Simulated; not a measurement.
# Dy4N4, PBE: a self-consistent calculation at fixed positions

Program: an electronic-structure code (development build), plane waves with its own PAW datasets. The cell is strained, with displaced atoms. It was generated, and needn't be a real material.

## Input

Lengths are in Å, energies in eV and positions fractional. Keys for the starting density, mixing and convergence are left out.

```yaml
crystal:
  lattice:
    - [-4.960468, -0.004904, -0.005115]
    - [0.005115, -0.006264, 4.918691]
    - [-2.472773, 4.922352, 2.450524]
  atoms:
    - { symbol: Dy, position: [0.990376, 0.961724, 0.035435] }
    - { symbol: Dy, position: [0.570066, 0.566063, 0.993732] }
    - { symbol: Dy, position: [0.274448, 0.746467, 0.513784] }
    - { symbol: Dy, position: [0.778482, 0.197606, 0.496009] }
    - { symbol: "N", position: [0.176215, 0.226443, 0.544987] }
    - { symbol: "N", position: [0.719492, 0.699323, 0.542845] }
    - { symbol: "N", position: [0.089558, 0.533284, 0.00166] }
    - { symbol: "N", position: [0.505883, 0.014518, 0.051601] }
kpoints:
  mp_grid: { grid: [4, 4, 4], shift: [0.0, 0.0, 0.5] }
magnetization:
  spin_polarized: false
scf:
  occupations: { method: fermi_dirac }
  lower_state_search: "off"
hamiltonian:
  pseudopotentials: { kind: paw }
  xc: pbe
basis:
  ecutwfc: 420
```

## Result

- Free energy: -43952.1431 eV per cell, -5494.0179 eV per atom (its zero depends on the PAW datasets)
- Energy extrapolated to zero smearing: -43950.8659 eV per cell
- Valence electrons: 100
- k-points at the start of the run: 32
- Spin: not polarised

Electrons near each atom are the smooth valence density's integral over a sphere (radii in Å: Dy 1.40, N 1.02). The spheres may overlap, only waves up to 11 Å⁻¹ are summed, and the values aren't ionic charges.

| Atom | Electrons |
|---|---|
| Dy 1 | 18.08 |
| Dy 2 | 18.07 |
| Dy 3 | 18.08 |
| Dy 4 | 18.13 |
| N 5 | 4.76 |
| N 6 | 4.80 |
| N 7 | 4.77 |
| N 8 | 4.75 |

Long-wave Fourier components of the smooth valence density, as its integral over the cell times exp(-iG·r), in electrons:

| h k l | d, Å | Re | Im |
|---|---|---|---|
| 0 0 1 | 4.928 | -0.25 | -0.98 |
| 1 0 0 | 4.434 | 2.32 | 5.80 |
| 1 0 1 | 4.427 | 0.81 | 2.45 |
| 0 1 0 | 4.405 | 4.97 | 11.3 |
| 0 1 1 | 4.397 | -4.81 | 4.25 |
| 1 -1 0 | 3.496 | 1.79 | 8.29 |
| 1 1 1 | 3.489 | -2.69 | -1.76 |
| 1 -1 1 | 2.852 | 33.3 | -10.2 |
| 1 1 0 | 2.852 | 32.4 | -6.16 |
| 1 -1 -1 | 2.851 | 34.7 | -10.1 |
| 1 1 2 | 2.843 | 32.9 | -6.85 |
| 1 0 -1 | 2.741 | -1.83 | 5.83 |
| 1 0 2 | 2.736 | -1.39 | 0.42 |
| 0 1 -1 | 2.735 | -1.94 | 11.7 |

This state isn't known to be the ground state.
